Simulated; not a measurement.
# AuYb, PBE: a self-consistent calculation at fixed positions

Program: an electronic-structure code (development build), plane waves with its own PAW datasets. The cell is a known structure type with other elements put in, then strained and with its atoms displaced. It was generated, and needn't be a real material.

## Input

Lengths are in Å, energies in eV and positions fractional. Keys for the starting density, mixing and convergence are left out.

```yaml
crystal:
  lattice:
    - [3.416357, 0.000807, 0.02173]
    - [0.000807, 3.429799, 0.012548]
    - [0.02173, 0.012548, 3.433842]
  atoms:
    - { symbol: Au, position: [0.950268, 0.095583, 0.99276] }
    - { symbol: Yb, position: [0.542096, 0.486233, 0.534521] }
kpoints:
  mp_grid: { grid: [5, 5, 5], shift: [0.0, 0.5, 0.5] }
magnetization:
  spin_polarized: false
scf:
  occupations: { method: cold, width: 0.0155 }
  lower_state_search: "off"
hamiltonian:
  pseudopotentials: { kind: paw }
  xc: pbe
basis:
  ecutwfc: 420
```

## Result

- Free energy: -26944.9872 eV per cell, -13472.4936 eV per atom (its zero depends on the PAW datasets)
- Energy extrapolated to zero smearing: -26944.9872 eV per cell
- Valence electrons: 43
- k-points at the start of the run: 63
- Spin: not polarised

Electrons near each atom are the smooth valence density's integral over a sphere (radii in Å: Au 1.40, Yb 1.40). The spheres may overlap, only waves up to 11 Å⁻¹ are summed, and the values aren't ionic charges.

| Atom | Electrons |
|---|---|
| Au 1 | 18.08 |
| Yb 2 | 22.37 |

Long-wave Fourier components of the smooth valence density, as the integral over the cell of the density times exp(-iG·r), in electrons:

| h k l | d, Å | Re | Im |
|---|---|---|---|
| 0 0 1 | 3.434 | -4.24 | 4.43 |
| 0 1 0 | 3.430 | -6.89 | -8.95 |
| 1 0 0 | 3.416 | -4.70 | 8.66 |
| 1 0 1 | 2.437 | 21.4 | -3.30 |
| 0 1 1 | 2.436 | 22.1 | -6.80 |
| 1 1 0 | 2.421 | 22.9 | -5.16 |
| 1 -1 0 | 2.420 | 18.9 | 2.48 |
| 0 1 -1 | 2.418 | 20.9 | -1.37 |
| 1 0 -1 | 2.406 | 23.0 | 1.76 |
| 1 1 1 | 1.992 | -4.26 | 2.91 |
| 1 -1 1 | 1.982 | -6.07 | 12.0 |
| 1 -1 -1 | 1.974 | -7.28 | 6.76 |
| 1 1 -1 | 1.966 | -5.32 | -2.66 |
| 0 0 2 | 1.717 | 14.1 | -3.63 |

This state isn't known to be the ground state.
